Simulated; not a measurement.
# Na4Cu2As2, PBE: a self-consistent calculation at fixed positions

Program: an electronic-structure code (development build), plane waves with its own PAW datasets. The cell is a known structure type with other elements put in, then strained and with its atoms displaced. It was generated, and needn't be a real material.

## Input

Lengths are in Å, energies in eV and positions fractional. Keys for the starting density, mixing and convergence are left out.

```yaml
crystal:
  lattice:
    - [4.205245, 3.552031, 0.058722]
    - [4.12153, -3.45205, -0.00124]
    - [-0.036555, -0.045542, -5.371673]
  atoms:
    - { symbol: Na, position: [0.703704, 0.949882, 0.717087] }
    - { symbol: Na, position: [0.334944, 0.010425, 0.20587] }
    - { symbol: Na, position: [0.965962, 0.679925, 0.277203] }
    - { symbol: Na, position: [0.055903, 0.330068, 0.74725] }
    - { symbol: Cu, position: [0.517907, 0.508992, 0.978992] }
    - { symbol: Cu, position: [0.502144, 0.510397, 0.504616] }
    - { symbol: As, position: [0.254633, 0.805699, 0.761683] }
    - { symbol: As, position: [0.772576, 0.20411, 0.238032] }
kpoints:
  mp_grid: { grid: [4, 4, 4], shift: [0.5, 0.5, 0.5] }
magnetization:
  spin_polarized: false
scf:
  occupations: { method: fermi_dirac }
  lower_state_search: "off"
hamiltonian:
  pseudopotentials: { kind: paw }
  xc: pbe
basis:
  ecutwfc: 420
```

## Result

- Free energy: -28910.6765 eV per cell, -3613.8346 eV per atom (its zero depends on the PAW datasets)
- Energy extrapolated to zero smearing: -28910.6762 eV per cell
- Valence electrons: 104
- k-points at the start of the run: 32
- Spin: not polarised

Electrons near each atom are the smooth valence density's integral over a sphere (radii in Å: Na 1.40, Cu 1.40, As 1.40). The spheres may overlap, only waves up to 11 Å⁻¹ are summed, and the values aren't ionic charges.

| Atom | Electrons |
|---|---|
| Na 1 | 8.39 |
| Na 2 | 8.41 |
| Na 3 | 8.35 |
| Na 4 | 8.36 |
| Cu 5 | 18.65 |
| Cu 6 | 18.52 |
| As 7 | 14.25 |
| As 8 | 14.13 |

Long-wave Fourier components of the smooth valence density, as the integral over the cell of the density times exp(-iG·r), in electrons:

| h k l | d, Å | Re | Im |
|---|---|---|---|
| 1 0 0 | 5.422 | -24.2 | 1.78 |
| 0 0 1 | 5.371 | 0.87 | 3.03 |
| 0 1 0 | 5.297 | -18.0 | 4.00 |
| 1 1 0 | 4.162 | 37.0 | -5.78 |
| 1 0 -1 | 3.858 | -15.7 | 1.43 |
| 0 1 1 | 3.779 | -10.1 | -4.31 |
| 1 0 1 | 3.775 | 12.4 | -4.96 |
| 0 1 -1 | 3.763 | 13.7 | 0.78 |
| 1 -1 0 | 3.501 | 4.54 | 1.94 |
| 1 1 -1 | 3.312 | -3.01 | -5.70 |
| 1 1 1 | 3.269 | 6.49 | -4.45 |
| 1 -1 -1 | 2.956 | 15.5 | -8.86 |
| 1 -1 1 | 2.911 | -19.6 | 1.93 |
| 2 0 0 | 2.711 | 11.4 | 0.30 |

This state isn't known to be the ground state.
